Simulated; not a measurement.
# Cd2Cu4Ge2S8, PBEsol: a self-consistent calculation at fixed positions

Program: an electronic-structure code (development build), plane waves with its own PAW datasets. The cell is a known structure type with other elements put in, at an estimated volume. It was generated, and needn't be a real material.

## Input

Lengths are in Å, energies in eV and positions fractional. Keys for the starting density, mixing and convergence are left out.

```yaml
crystal:
  lattice:
    - [7.579161, 0.0, 0.0]
    - [0.0, 6.455694, 0.0]
    - [0.0, 0.0, 6.225108]
  atoms:
    - { symbol: Cd, position: [0.0, 0.34757, 0.87283] }
    - { symbol: Cd, position: [0.5, 0.65243, 0.37283] }
    - { symbol: Cu, position: [0.24779, 0.17667, 0.36705] }
    - { symbol: Cu, position: [0.25221, 0.82333, 0.86705] }
    - { symbol: Cu, position: [0.75221, 0.17667, 0.36705] }
    - { symbol: Cu, position: [0.74779, 0.82333, 0.86705] }
    - { symbol: Ge, position: [0.0, 0.68042, 0.3742] }
    - { symbol: Ge, position: [0.5, 0.31958, 0.8742] }
    - { symbol: S, position: [0.0, 0.3642, 0.468] }
    - { symbol: S, position: [0.5, 0.6358, 0.968] }
    - { symbol: S, position: [0.0, 0.7045, 0.0337] }
    - { symbol: S, position: [0.5, 0.2955, 0.5337] }
    - { symbol: S, position: [0.27593, 0.16155, 0.9983] }
    - { symbol: S, position: [0.22407, 0.83845, 0.4983] }
    - { symbol: S, position: [0.72407, 0.16155, 0.9983] }
    - { symbol: S, position: [0.77593, 0.83845, 0.4983] }
kpoints:
  mp_grid: { grid: [3, 3, 3], shift: [0.0, 0.5, 0.0] }
magnetization:
  spin_polarized: false
scf:
  occupations: { method: gaussian, width: 0.1019 }
  lower_state_search: "off"
hamiltonian:
  pseudopotentials: { kind: paw }
  xc: pbesol
basis:
  ecutwfc: 420
```

## Result

- Free energy: -58315.3345 eV per cell, -3644.7084 eV per atom (its zero depends on the PAW datasets)
- Energy extrapolated to zero smearing: -58315.3345 eV per cell
- Valence electrons: 192
- k-points at the start of the run: 8
- Spin: not polarised

Electrons near each atom are the smooth valence density's integral over a sphere (radii in Å: Cd 1.40, Cu 1.40, Ge 1.40, S 1.32). The spheres may overlap, only waves up to 11 Å⁻¹ are summed, and the values aren't ionic charges.

| Atom | Electrons |
|---|---|
| Cd 1 | 18.81 |
| Cd 2 | 18.81 |
| Cu 3 | 18.74 |
| Cu 4 | 18.74 |
| Cu 5 | 18.74 |
| Cu 6 | 18.74 |
| Ge 7 | 13.89 |
| Ge 8 | 13.89 |
| S 9 | 5.56 |
| S 10 | 5.56 |
| S 11 | 5.56 |
| S 12 | 5.56 |
| S 13 | 5.54 |
| S 14 | 5.54 |
| S 15 | 5.54 |
| S 16 | 5.54 |

Long-wave Fourier components of the smooth valence density, as its integral over the cell times exp(-iG·r), in electrons:

| h k l | d, Å | Re | Im |
|---|---|---|---|
| 0 1 0 | 6.456 | 1.35 | 0.00 |
| 1 1 0 | 4.915 | 0.00 | -2.84 |
| 1 -1 0 | 4.915 | 0.00 | 2.84 |
| 1 0 1 | 4.811 | 3.44 | 3.10 |
| 1 0 -1 | 4.811 | 3.44 | -3.10 |
| 0 1 1 | 4.481 | -9.76 | 6.66 |
| 0 1 -1 | 4.481 | 9.76 | 6.66 |
| 1 1 1 | 3.857 | -4.79 | -5.10 |
| 1 1 -1 | 3.857 | -4.79 | 5.10 |
| 1 -1 1 | 3.857 | -4.79 | -5.10 |
| 1 -1 -1 | 3.857 | -4.79 | 5.10 |
| 2 0 0 | 3.790 | -11.0 | 0.00 |
| 2 1 0 | 3.268 | -63.2 | 0.00 |
| 2 -1 0 | 3.268 | -63.2 | 0.00 |

This state isn't known to be the ground state.
